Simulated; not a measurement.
# SnSe4Cu2Hg, PBE: a self-consistent calculation at fixed positions

Program: an electronic-structure code (development build), plane waves with its own PAW datasets. The cell is strained, with displaced atoms. It was generated, and needn't be a real material.

## Input

Lengths are in Å, energies in eV and positions fractional. Keys for the starting density, mixing and convergence are left out.

```yaml
crystal:
  lattice:
    - [0.007639, 6.036384, 0.072146]
    - [5.994654, 0.007639, -0.028837]
    - [3.029391, 2.951349, -5.511658]
  atoms:
    - { symbol: Sn, position: [0.502806, 0.500909, 0.004483] }
    - { symbol: Se, position: [0.403267, 0.397853, 0.712375] }
    - { symbol: Se, position: [0.589813, 0.12974, 0.284759] }
    - { symbol: Se, position: [0.882826, 0.882819, 0.719526] }
    - { symbol: Se, position: [0.125937, 0.624652, 0.259545] }
    - { symbol: Cu, position: [0.756476, 0.249059, 0.498851] }
    - { symbol: Cu, position: [0.248216, 0.742924, 0.493727] }
    - { symbol: Hg, position: [0.008765, 0.01146, 0.987852] }
kpoints:
  mp_grid: { grid: [4, 4, 3], shift: [0.5, 0.5, 0.5] }
magnetization:
  spin_polarized: false
scf:
  occupations: { method: fermi_dirac }
  lower_state_search: "off"
hamiltonian:
  pseudopotentials: { kind: paw }
  xc: pbe
basis:
  ecutwfc: 420
```

## Result

- Free energy: -54966.2501 eV per cell, -6870.7813 eV per atom (its zero depends on the PAW datasets)
- Energy extrapolated to zero smearing: -54966.2429 eV per cell
- Valence electrons: 136
- k-points at the start of the run: 24
- Spin: not polarised

Electrons near each atom are the smooth valence density's integral over a sphere (radii in Å: Sn 1.40, Se 1.40, Cu 1.40, Hg 1.40). The spheres may overlap, only waves up to 11 Å⁻¹ are summed, and the values aren't ionic charges.

| Atom | Electrons |
|---|---|
| Sn 1 | 12.30 |
| Se 2 | 15.09 |
| Se 3 | 15.12 |
| Se 4 | 15.10 |
| Se 5 | 15.13 |
| Cu 6 | 18.57 |
| Cu 7 | 18.56 |
| Hg 8 | 18.58 |

Long-wave Fourier components of the smooth valence density, as its integral over the cell times exp(-iG·r), in electrons:

| h k l | d, Å | Re | Im |
|---|---|---|---|
| 0 0 1 | 5.532 | -16.0 | -0.11 |
| 1 0 0 | 5.354 | 3.40 | -1.81 |
| 0 1 1 | 5.293 | 4.85 | 2.10 |
| 0 1 0 | 5.249 | 3.75 | -0.47 |
| 1 0 1 | 5.244 | 2.78 | 0.66 |
| 1 1 1 | 4.259 | -7.10 | -3.71 |
| 1 -1 0 | 4.247 | -6.82 | -2.10 |
| 1 -1 -1 | 3.409 | 53.8 | -47.6 |
| 1 1 0 | 3.392 | 55.7 | 44.3 |
| 1 1 2 | 3.358 | 53.6 | -44.1 |
| 1 -1 1 | 3.330 | 48.5 | 46.2 |
| 1 0 -1 | 3.182 | 9.67 | -3.15 |
| 0 1 2 | 3.155 | 6.51 | 3.28 |
| 0 1 -1 | 3.127 | 4.84 | -0.52 |

This state isn't known to be the ground state.
